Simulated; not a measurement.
# P4Cl4Sn4, r2SCAN: a self-consistent calculation at fixed positions

Program: an electronic-structure code (development build), plane waves with its own PAW datasets. The cell is a known structure type with other elements put in, at an estimated volume. It was generated, and needn't be a real material.

## Input

Lengths are in Å, energies in eV and positions fractional. Keys for the starting density, mixing and convergence are left out.

```yaml
crystal:
  lattice:
    - [6.314474, 0.0, 0.0]
    - [0.0, 4.499295, 0.0]
    - [0.0, 0.0, 10.447847]
  atoms:
    - { symbol: P, position: [0.4027, 0.25, 0.5195] }
    - { symbol: P, position: [0.0973, 0.75, 0.0195] }
    - { symbol: P, position: [0.9027, 0.25, 0.9805] }
    - { symbol: P, position: [0.5973, 0.75, 0.4805] }
    - { symbol: Cl, position: [0.3947, 0.25, 0.8638] }
    - { symbol: Cl, position: [0.1053, 0.75, 0.3638] }
    - { symbol: Cl, position: [0.8947, 0.25, 0.6362] }
    - { symbol: Cl, position: [0.6053, 0.75, 0.1362] }
    - { symbol: Sn, position: [0.2122, 0.25, 0.0861] }
    - { symbol: Sn, position: [0.2878, 0.75, 0.5861] }
    - { symbol: Sn, position: [0.7122, 0.25, 0.4139] }
    - { symbol: Sn, position: [0.7878, 0.75, 0.9139] }
kpoints:
  mp_grid: { grid: [3, 4, 2], shift: [0.5, 0.0, 0.5] }
magnetization:
  spin_polarized: false
scf:
  occupations: { method: cold, width: 0.0748 }
  lower_state_search: "off"
hamiltonian:
  pseudopotentials: { kind: paw }
  xc: r2scan
basis:
  ecutwfc: 500
```

## Result

- Free energy: -31520.8225 eV per cell, -2626.7352 eV per atom (its zero depends on the PAW datasets)
- Energy extrapolated to zero smearing: -31520.8251 eV per cell
- Valence electrons: 104
- k-points at the start of the run: 6
- Spin: not polarised

Electrons near each atom are the smooth valence density's integral over a sphere (radii in Å: P 1.39, Cl 1.28, Sn 1.40). The spheres may overlap, only waves up to 11 Å⁻¹ are summed, and the values aren't ionic charges.

| Atom | Electrons |
|---|---|
| P 1 | 4.80 |
| P 2 | 4.80 |
| P 3 | 4.80 |
| P 4 | 4.80 |
| Cl 5 | 6.19 |
| Cl 6 | 6.19 |
| Cl 7 | 6.19 |
| Cl 8 | 6.19 |
| Sn 9 | 12.46 |
| Sn 10 | 12.46 |
| Sn 11 | 12.46 |
| Sn 12 | 12.46 |

Long-wave Fourier components of the smooth valence density, as its integral over the cell times exp(-iG·r), in electrons:

| h k l | d, Å | Re | Im |
|---|---|---|---|
| 1 0 1 | 5.404 | 9.17 | 0.00 |
| 1 0 -1 | 5.404 | 9.17 | 0.00 |
| 0 0 2 | 5.224 | 31.7 | 0.00 |
| 0 1 1 | 4.132 | -4.40 | 0.00 |
| 0 1 -1 | 4.132 | 4.40 | 0.00 |
| 1 0 2 | 4.025 | -23.9 | 0.00 |
| 1 0 -2 | 4.025 | 23.9 | 0.00 |
| 1 1 1 | 3.458 | -31.6 | 0.00 |
| 1 1 -1 | 3.458 | -31.6 | 0.00 |
| 1 -1 1 | 3.458 | 31.6 | 0.00 |
| 1 -1 -1 | 3.458 | 31.6 | 0.00 |
| 2 0 0 | 3.157 | -23.8 | 0.00 |
| 1 0 3 | 3.050 | 15.0 | 0.00 |
| 1 0 -3 | 3.050 | 15.0 | 0.00 |

This state isn't known to be the ground state.
